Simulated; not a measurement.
# Ba2Cr2P2F2, PBE: a self-consistent calculation at fixed positions

Program: an electronic-structure code (development build), plane waves with its own PAW datasets. The cell is a known structure type with other elements put in, at an estimated volume. It was generated, and needn't be a real material.

## Input

Lengths are in Å, energies in eV and positions fractional. Keys for the starting density, mixing and convergence are left out.

```yaml
crystal:
  lattice:
    - [4.16764694, 0.0, 0.0]
    - [0.0, 4.16764694, 0.0]
    - [0.0, 0.0, 9.48315652]
  atoms:
    - { symbol: Ba, position: [0.25, 0.25, 0.33177] }
    - { symbol: Ba, position: [0.75, 0.75, 0.66823] }
    - { symbol: Cr, position: [0.25, 0.75, 0.0] }
    - { symbol: Cr, position: [0.75, 0.25, 0.0] }
    - { symbol: P, position: [0.75, 0.75, 0.1491] }
    - { symbol: P, position: [0.25, 0.25, 0.8509] }
    - { symbol: F, position: [0.25, 0.75, 0.5] }
    - { symbol: F, position: [0.75, 0.25, 0.5] }
kpoints:
  mp_grid: { grid: [4, 4, 2], shift: [0.5, 0.5, 0.0] }
magnetization:
  spin_polarized: false
scf:
  occupations: { method: fermi_dirac }
  lower_state_search: "off"
hamiltonian:
  pseudopotentials: { kind: paw }
  xc: pbe
basis:
  ecutwfc: 420
```

## Result

- Free energy: -21790.5239 eV per cell, -2723.8155 eV per atom (its zero depends on the PAW datasets)
- Energy extrapolated to zero smearing: -21790.3506 eV per cell
- Valence electrons: 72
- k-points at the start of the run: 6
- Spin: not polarised

Electrons near each atom are the smooth valence density's integral over a sphere (radii in Å: Ba 1.40, Cr 1.40, P 1.39, F 0.96). The spheres may overlap, only waves up to 11 Å⁻¹ are summed, and the values aren't ionic charges.

| Atom | Electrons |
|---|---|
| Ba 1 | 7.39 |
| Ba 2 | 7.39 |
| Cr 3 | 13.21 |
| Cr 4 | 13.21 |
| P 5 | 4.56 |
| P 6 | 4.56 |
| F 7 | 6.71 |
| F 8 | 6.71 |

Long-wave Fourier components of the smooth valence density, as its integral over the cell times exp(-iG·r), in electrons:

| h k l | d, Å | Re | Im |
|---|---|---|---|
| 0 0 1 | 9.483 | 9.77 | 0.00 |
| 0 0 2 | 4.742 | 27.8 | 0.00 |
| 0 1 1 | 3.815 | -4.23 | 0.00 |
| 0 1 -1 | 3.815 | 4.23 | 0.00 |
| 1 0 1 | 3.815 | -4.23 | 0.00 |
| 1 0 -1 | 3.815 | 4.23 | 0.00 |
| 0 0 3 | 3.161 | 11.6 | 0.00 |
| 0 1 2 | 3.130 | 10.1 | 0.00 |
| 0 1 -2 | 3.130 | -10.1 | 0.00 |
| 1 0 2 | 3.130 | 10.1 | 0.00 |
| 1 0 -2 | 3.130 | -10.1 | 0.00 |
| 1 1 0 | 2.947 | 19.3 | 0.00 |
| 1 -1 0 | 2.947 | -19.3 | 0.00 |
| 1 1 1 | 2.814 | 8.39 | 0.00 |

This state isn't known to be the ground state.
